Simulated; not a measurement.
# Cs4H4, r2SCAN: a self-consistent calculation at fixed positions

Program: an electronic-structure code (development build), plane waves with its own PAW datasets. The cell is strained, with displaced atoms. It was generated, and needn't be a real material.

## Input

Lengths are in Å, energies in eV and positions fractional. Keys for the starting density, mixing and convergence are left out.

```yaml
crystal:
  lattice:
    - [-6.468007, -0.147494, -0.020451]
    - [0.020451, 0.107997, 6.45009]
    - [3.371272, 6.405547, -3.106822]
  atoms:
    - { symbol: Cs, position: [0.971478, 0.949453, 0.010415] }
    - { symbol: Cs, position: [0.521656, 0.519041, 0.022679] }
    - { symbol: Cs, position: [0.757389, 0.192864, 0.494464] }
    - { symbol: Cs, position: [0.249458, 0.807656, 0.518615] }
    - { symbol: H, position: [0.71818, 0.755559, 0.472733] }
    - { symbol: H, position: [0.252357, 0.250251, 0.472581] }
    - { symbol: H, position: [0.958058, 0.469992, 0.961808] }
    - { symbol: H, position: [0.55047, 0.016777, 0.007711] }
kpoints:
  mp_grid: { grid: [3, 3, 3], shift: [0.5, 0.5, 0.0] }
magnetization:
  spin_polarized: false
scf:
  occupations: { method: fermi_dirac }
  lower_state_search: "off"
hamiltonian:
  pseudopotentials: { kind: paw }
  xc: r2scan
basis:
  ecutwfc: 500
```

## Result

- Free energy: -22809.1052 eV per cell, -2851.1382 eV per atom (its zero depends on the PAW datasets)
- Energy extrapolated to zero smearing: -22809.1052 eV per cell
- Valence electrons: 40
- k-points at the start of the run: 14
- Spin: not polarised

Electrons near each atom are the smooth valence density's integral over a sphere (radii in Å: Cs 1.40, H 0.66). The spheres may overlap, only waves up to 11 Å⁻¹ are summed, and the values aren't ionic charges.

| Atom | Electrons |
|---|---|
| Cs 1 | 6.69 |
| Cs 2 | 6.68 |
| Cs 3 | 6.69 |
| Cs 4 | 6.68 |
| H 5 | 0.61 |
| H 6 | 0.60 |
| H 7 | 0.60 |
| H 8 | 0.61 |

Long-wave Fourier components of the smooth valence density, as its integral over the cell times exp(-iG·r), in electrons:

| h k l | d, Å | Re | Im |
|---|---|---|---|
| 0 0 1 | 6.378 | -0.03 | -1.03 |
| 1 0 -1 | 5.874 | -1.16 | 1.79 |
| 0 1 0 | 5.833 | 4.26 | 2.37 |
| 0 1 -1 | 5.678 | -4.00 | 2.09 |
| 1 0 0 | 5.662 | 0.04 | 2.62 |
| 1 -1 0 | 4.576 | 0.74 | -0.23 |
| 1 1 -1 | 4.553 | -0.41 | 2.00 |
| 1 -1 -1 | 3.821 | 12.5 | 0.85 |
| 1 1 -2 | 3.721 | 12.1 | 3.96 |
| 1 1 0 | 3.691 | 11.9 | 0.58 |
| 1 0 -2 | 3.629 | 1.12 | 0.80 |
| 1 -1 1 | 3.623 | 12.1 | -2.54 |
| 0 1 1 | 3.606 | -3.41 | 1.67 |
| 0 1 -2 | 3.496 | 1.37 | 1.46 |

This state isn't known to be the ground state.
